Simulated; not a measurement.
# Se4Na6Au2, PBE: a self-consistent calculation at fixed positions

Program: an electronic-structure code (development build), plane waves with its own PAW datasets. The cell is a known structure type with other elements put in, then strained and with its atoms displaced. It was generated, and needn't be a real material.

## Input

Lengths are in Å, energies in eV and positions fractional. Keys for the starting density, mixing and convergence are left out.

```yaml
crystal:
  lattice:
    - [3.86184, 2.370679, 5.743409]
    - [-3.99123, 2.476899, 5.790092]
    - [0.027293, -4.435965, 5.603762]
  atoms:
    - { symbol: Se, position: [0.118498, 0.150116, 0.14207] }
    - { symbol: Se, position: [0.362394, 0.371462, 0.36686] }
    - { symbol: Se, position: [0.858923, 0.877244, 0.854344] }
    - { symbol: Se, position: [0.621075, 0.639887, 0.638366] }
    - { symbol: Na, position: [0.979081, 0.546246, 0.240734] }
    - { symbol: Na, position: [0.256423, 0.960212, 0.51737] }
    - { symbol: Na, position: [0.519447, 0.252753, 0.987397] }
    - { symbol: Na, position: [0.02461, 0.467108, 0.735214] }
    - { symbol: Na, position: [0.739705, 0.024133, 0.486893] }
    - { symbol: Na, position: [0.49207, 0.755799, 0.021041] }
    - { symbol: Au, position: [0.995945, 0.00904, 0.005403] }
    - { symbol: Au, position: [0.476257, 0.513422, 0.494582] }
kpoints:
  mp_grid: { grid: [3, 3, 3], shift: [0.5, 0.0, 0.0] }
magnetization:
  spin_polarized: false
scf:
  occupations: { method: fermi_dirac }
  lower_state_search: "off"
hamiltonian:
  pseudopotentials: { kind: paw }
  xc: pbe
basis:
  ecutwfc: 420
```

## Result

- Free energy: -57103.3212 eV per cell, -4758.6101 eV per atom (its zero depends on the PAW datasets)
- Energy extrapolated to zero smearing: -57103.3211 eV per cell
- Valence electrons: 156
- k-points at the start of the run: 14
- Spin: not polarised

Electrons near each atom are the smooth valence density's integral over a sphere (radii in Å: Se 1.40, Na 1.40, Au 1.40). The spheres may overlap, only waves up to 11 Å⁻¹ are summed, and the values aren't ionic charges.

| Atom | Electrons |
|---|---|
| Se 1 | 15.21 |
| Se 2 | 15.37 |
| Se 3 | 15.14 |
| Se 4 | 15.16 |
| Na 5 | 8.24 |
| Na 6 | 8.26 |
| Na 7 | 8.26 |
| Na 8 | 8.27 |
| Na 9 | 8.27 |
| Na 10 | 8.26 |
| Au 11 | 18.01 |
| Au 12 | 18.13 |

Long-wave Fourier components of the smooth valence density, as its integral over the cell times exp(-iG·r), in electrons:

| h k l | d, Å | Re | Im |
|---|---|---|---|
| 0 1 0 | 6.468 | 0.00 | 0.98 |
| 1 0 0 | 6.298 | -0.84 | -1.30 |
| 0 0 1 | 6.260 | -1.45 | -0.84 |
| 1 1 1 | 5.707 | -0.40 | -2.56 |
| 1 1 0 | 5.478 | 15.0 | 1.45 |
| 1 0 1 | 5.282 | 13.7 | 3.46 |
| 0 1 1 | 5.258 | 13.5 | -2.20 |
| 0 1 -1 | 3.995 | 60.6 | -5.48 |
| 1 -1 0 | 3.925 | 59.5 | 10.4 |
| 1 0 -1 | 3.904 | 61.1 | 6.03 |
| 1 2 1 | 3.692 | -15.1 | -0.40 |
| 2 1 1 | 3.636 | -8.07 | 0.92 |
| 1 1 2 | 3.555 | -8.56 | 2.23 |
| 1 1 -1 | 3.391 | -1.49 | -1.49 |

This state isn't known to be the ground state.
